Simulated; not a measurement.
# AgLa, a composed functional: a self-consistent calculation at fixed positions

Program: an electronic-structure code (development build), plane waves with its own PAW datasets. The cell is a crystal's, with a point defect. It was generated, and needn't be a real material.

## Input

Lengths are in Å, energies in eV and positions fractional. Keys for the starting density, mixing and convergence are left out.

```yaml
crystal:
  lattice:
    - [3.840394, 0.042053, -0.000509]
    - [0.042053, 3.801668, 0.02034]
    - [-0.000509, 0.02034, 3.806334]
  atoms:
    - { symbol: Ag, position: [0.439407, 0.456386, 0.497651] }
    - { symbol: La, position: [0.005944, 0.036597, 0.967729] }
kpoints:
  mp_grid: { grid: [5, 5, 5], shift: [0.5, 0.5, 0.0] }
magnetization:
  spin_polarized: false
scf:
  occupations: { method: fermi_dirac }
  lower_state_search: "off"
hamiltonian:
  pseudopotentials: { kind: paw }
  xc: { exchange: pbe, correlation: pbe }
basis:
  ecutwfc: 420
```

## Result

- Free energy: -13841.0240 eV per cell, -6920.5120 eV per atom (its zero depends on the PAW datasets)
- Energy extrapolated to zero smearing: -13840.9856 eV per cell
- Valence electrons: 30
- k-points at the start of the run: 63
- Spin: not polarised

Electrons near each atom are the smooth valence density's integral over a sphere (radii in Å: Ag 1.40, La 1.40). The spheres may overlap, only waves up to 11 Å⁻¹ are summed, and the values aren't ionic charges.

| Atom | Electrons |
|---|---|
| Ag 1 | 18.11 |
| La 2 | 8.21 |

Long-wave Fourier components of the smooth valence density, as its integral over the cell times exp(-iG·r), in electrons:

| h k l | d, Å | Re | Im |
|---|---|---|---|
| 1 0 0 | 3.840 | -8.00 | -5.69 |
| 0 0 1 | 3.806 | -9.16 | 0.92 |
| 0 1 0 | 3.801 | -8.65 | -5.25 |
| 1 1 0 | 2.732 | 12.5 | 6.26 |
| 0 1 1 | 2.704 | 14.4 | 3.21 |
| 1 0 -1 | 2.704 | 14.0 | 3.38 |
| 1 0 1 | 2.703 | 13.9 | 5.00 |
| 0 1 -1 | 2.675 | 14.0 | 1.62 |
| 1 -1 0 | 2.672 | 14.5 | 1.83 |
| 1 1 1 | 2.227 | -5.29 | -6.02 |
| 1 1 -1 | 2.211 | -5.64 | -6.57 |
| 1 -1 -1 | 2.195 | -7.24 | -0.88 |
| 1 -1 1 | 2.179 | -7.32 | -0.35 |
| 2 0 0 | 1.920 | 6.82 | 5.34 |

This state isn't known to be the ground state.
